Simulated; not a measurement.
# Mn4As8H4, LDA: a self-consistent calculation at fixed positions

Program: an electronic-structure code (development build), plane waves with its own PAW datasets. The cell is a known structure type with other elements put in, at an estimated volume. It was generated, and needn't be a real material.

## Input

Lengths are in Å, energies in eV and positions fractional. Keys for the starting density, mixing and convergence are left out.

```yaml
crystal:
  lattice:
    - [6.33591752, 0.0, 0.0]
    - [0.0, 6.30366461, 0.0]
    - [-2.61538181, 0.0, 5.77092973]
  atoms:
    - { symbol: Mn, position: [0.76316, 0.01033, 0.75464] }
    - { symbol: Mn, position: [0.23684, 0.51033, 0.74536] }
    - { symbol: Mn, position: [0.23684, 0.98967, 0.24536] }
    - { symbol: Mn, position: [0.76316, 0.48967, 0.25464] }
    - { symbol: As, position: [0.8752, 0.1256, 0.1206] }
    - { symbol: As, position: [0.1248, 0.6256, 0.3794] }
    - { symbol: As, position: [0.1248, 0.8744, 0.8794] }
    - { symbol: As, position: [0.8752, 0.3744, 0.6206] }
    - { symbol: As, position: [0.3749, 0.1238, 0.6279] }
    - { symbol: As, position: [0.6251, 0.6238, 0.8721] }
    - { symbol: As, position: [0.6251, 0.8762, 0.3721] }
    - { symbol: As, position: [0.3749, 0.3762, 0.1279] }
    - { symbol: H, position: [0.284, 0.027, 0.725] }
    - { symbol: H, position: [0.716, 0.527, 0.775] }
    - { symbol: H, position: [0.716, 0.973, 0.275] }
    - { symbol: H, position: [0.284, 0.473, 0.225] }
kpoints:
  mp_grid: { grid: [3, 3, 3], shift: [0.0, 0.0, 0.0] }
magnetization:
  spin_polarized: false
scf:
  occupations: { method: tetrahedron }
  lower_state_search: "off"
hamiltonian:
  pseudopotentials: { kind: paw }
  xc: lda
basis:
  ecutwfc: 420
```

## Result

- Free energy: -53603.8602 eV per cell, -3350.2413 eV per atom (its zero depends on the PAW datasets)
- Valence electrons: 184
- k-points at the start of the run: 10
- Spin: not polarised

Electrons near each atom are the smooth valence density's integral over a sphere (radii in Å: Mn 1.40, As 1.40, H 0.66). The spheres may overlap, only waves up to 11 Å⁻¹ are summed, and the values aren't ionic charges.

| Atom | Electrons |
|---|---|
| Mn 1 | 15.01 |
| Mn 2 | 15.01 |
| Mn 3 | 15.01 |
| Mn 4 | 15.01 |
| As 5 | 14.20 |
| As 6 | 14.20 |
| As 7 | 14.20 |
| As 8 | 14.20 |
| As 9 | 14.64 |
| As 10 | 14.64 |
| As 11 | 14.64 |
| As 12 | 14.64 |
| H 13 | 1.10 |
| H 14 | 1.10 |
| H 15 | 1.10 |
| H 16 | 1.10 |

Long-wave Fourier components of the smooth valence density, as its integral over the cell times exp(-iG·r), in electrons:

| h k l | d, Å | Re | Im |
|---|---|---|---|
| 1 0 0 | 5.771 | 3.72 | 0.00 |
| 0 1 1 | 4.257 | 1.73 | 0.00 |
| 0 1 -1 | 4.257 | 1.73 | 0.00 |
| 1 1 0 | 4.257 | 2.83 | 0.00 |
| 1 -1 0 | 4.257 | -2.83 | 0.00 |
| 1 1 -1 | 4.068 | 45.9 | 0.00 |
| 1 -1 -1 | 4.068 | 45.9 | 0.00 |
| 1 0 -2 | 3.154 | 3.29 | 0.00 |
| 0 2 0 | 3.152 | 45.3 | 0.00 |
| 1 1 1 | 3.015 | 18.0 | 0.00 |
| 1 -1 1 | 3.015 | 18.0 | 0.00 |
| 0 0 2 | 2.885 | -42.4 | 0.00 |
| 2 0 0 | 2.885 | -42.5 | 0.00 |
| 1 1 -2 | 2.820 | -0.38 | 0.00 |

This state isn't known to be the ground state.
